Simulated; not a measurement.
# SbCdN, a composed functional: a self-consistent calculation at fixed positions

Program: an electronic-structure code (development build), plane waves with its own PAW datasets. The cell is a known structure type with other elements put in, then strained and with its atoms displaced. It was generated, and needn't be a real material.

## Input

Lengths are in Å, energies in eV and positions fractional. Keys for the starting density, mixing and convergence are left out.

```yaml
crystal:
  lattice:
    - [-0.004759, 2.976058, 2.936451]
    - [3.040678, -0.020165, 2.951857]
    - [3.050852, 3.001637, -0.030338]
  atoms:
    - { symbol: Sb, position: [0.000142, 0.036991, 0.992249] }
    - { symbol: Cd, position: [0.521191, 0.513478, 0.500592] }
    - { symbol: "N", position: [0.230934, 0.285862, 0.254091] }
kpoints:
  mp_grid: { grid: [5, 5, 5], shift: [0.5, 0.5, 0.0] }
magnetization:
  spin_polarized: false
scf:
  occupations: { method: fermi_dirac }
  lower_state_search: "off"
hamiltonian:
  pseudopotentials: { kind: paw }
  xc: { exchange: r2scan, correlation: pbe }
basis:
  ecutwfc: 500
```

## Result

- Free energy: -15147.8092 eV per cell, -5049.2697 eV per atom (its zero depends on the PAW datasets)
- Energy extrapolated to zero smearing: -15147.7925 eV per cell
- Valence electrons: 40
- k-points at the start of the run: 63
- Spin: not polarised

Electrons near each atom are the smooth valence density's integral over a sphere (radii in Å: Sb 1.40, Cd 1.40, N 1.02). The spheres may overlap, only waves up to 11 Å⁻¹ are summed, and the values aren't ionic charges.

| Atom | Electrons |
|---|---|
| Sb 1 | 13.00 |
| Cd 2 | 18.74 |
| N 3 | 4.54 |

Long-wave Fourier components of the smooth valence density, as its integral over the cell times exp(-iG·r), in electrons:

| h k l | d, Å | Re | Im |
|---|---|---|---|
| 0 0 1 | 3.491 | -4.93 | -3.25 |
| 0 1 0 | 3.476 | -5.87 | -4.72 |
| 1 0 0 | 3.451 | -4.25 | -1.80 |
| 1 1 1 | 3.444 | -4.12 | 5.14 |
| 0 1 1 | 3.048 | 19.0 | -1.99 |
| 1 0 1 | 2.999 | 18.8 | -1.73 |
| 1 1 0 | 2.959 | 18.2 | -4.54 |
| 1 1 2 | 2.139 | 18.3 | -3.45 |
| 1 -1 0 | 2.136 | 18.2 | 1.71 |
| 1 0 -1 | 2.128 | 18.4 | -1.27 |
| 0 1 -1 | 2.123 | 18.1 | -2.98 |
| 1 2 1 | 2.118 | 17.3 | -6.29 |
| 2 1 1 | 2.090 | 17.3 | -4.55 |
| 0 1 2 | 1.836 | -2.57 | 1.63 |

This state isn't known to be the ground state.
